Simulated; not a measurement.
# Ca2Mo2O8, LDA with spin-orbit coupling: a self-consistent calculation at fixed positions

Program: an electronic-structure code (development build), plane waves with its own PAW datasets. The cell is strained, with displaced atoms. It was generated, and needn't be a real material.

## Input

Lengths are in Å, energies in eV and positions fractional. Keys for the starting density, mixing and convergence are left out.

```yaml
crystal:
  lattice:
    - [-2.62855934, 5.50889813, 2.6257336]
    - [2.53483023, -5.49609385, 2.59260878]
    - [2.60908414, 5.48698916, -2.59906421]
  atoms:
    - { symbol: Ca, position: [0.6211992, 0.25459239, 0.85308686] }
    - { symbol: Ca, position: [0.37772804, 0.74081884, 0.13800457] }
    - { symbol: Mo, position: [0.11046212, 0.26229406, 0.38172087] }
    - { symbol: Mo, position: [0.88018117, 0.725066, 0.62385904] }
    - { symbol: O, position: [0.18708846, 0.14792204, 0.89227128] }
    - { symbol: O, position: [0.75243766, 0.38587986, 0.5653427] }
    - { symbol: O, position: [0.82371544, 0.89628963, 0.14888815] }
    - { symbol: O, position: [0.23908424, 0.6429136, 0.4610668] }
    - { symbol: O, position: [0.04715761, 0.34059531, 0.73359915] }
    - { symbol: O, position: [0.39925632, 0.20097401, 0.24899905] }
    - { symbol: O, position: [0.94727068, 0.659833, 0.27292171] }
    - { symbol: O, position: [0.62254546, 0.85926712, 0.8073305] }
kpoints:
  mp_grid: { grid: [4, 5, 4], shift: [0.5, 0.5, 0.5] }
magnetization:
  noncollinear: true
  spin_orbit: true
scf:
  occupations: { method: fermi_dirac }
hamiltonian:
  pseudopotentials: { kind: paw_fr }
  xc: lda
basis:
  ecutwfc: 420
```

## Result

- Free energy: -17680.3544 eV per cell, -1473.3629 eV per atom (its zero depends on the PAW datasets)
- Energy extrapolated to zero smearing: -17680.3543 eV per cell
- Valence electrons: 96
- k-points at the start of the run: 40
- Spin: spinor wavefunctions, with every site's spin moment under 0.01 μB

Electrons near each atom are the smooth valence density's integral over a sphere (radii in Å: Ca 1.40, Mo 1.40, O 0.95). The spheres may overlap, only waves up to 11 Å⁻¹ are summed, and the values aren't ionic charges.

| Atom | Electrons |
|---|---|
| Ca 1 | 8.61 |
| Ca 2 | 8.61 |
| Mo 3 | 14.63 |
| Mo 4 | 14.66 |
| O 5 | 5.78 |
| O 6 | 6.19 |
| O 7 | 6.00 |
| O 8 | 5.88 |
| O 9 | 5.61 |
| O 10 | 5.56 |
| O 11 | 5.58 |
| O 12 | 5.55 |

Long-wave Fourier components of the smooth valence density, as its integral over the cell times exp(-iG·r), in electrons:

| h k l | d, Å | Re | Im |
|---|---|---|---|
| 1 -1 1 | 5.498 | 5.38 | 0.69 |
| 1 0 0 | 4.723 | 11.8 | 0.91 |
| 0 1 -1 | 4.705 | 10.1 | 0.62 |
| 1 -1 0 | 4.665 | 3.43 | 0.39 |
| 0 0 1 | 4.652 | -7.67 | 0.12 |
| 1 0 -1 | 3.699 | -0.56 | 0.27 |
| 0 1 0 | 3.628 | -3.18 | -1.31 |
| 2 -1 0 | 3.077 | 26.0 | 0.71 |
| 0 1 -2 | 3.060 | -28.4 | -1.51 |
| 1 0 1 | 3.030 | -26.4 | -0.04 |
| 1 -2 1 | 3.027 | 26.7 | -1.75 |
| 2 -1 1 | 3.006 | -2.79 | -1.20 |
| 1 -2 2 | 2.993 | -4.87 | 1.51 |
| 2 -2 1 | 2.990 | 9.09 | -0.66 |

This state isn't known to be the ground state.
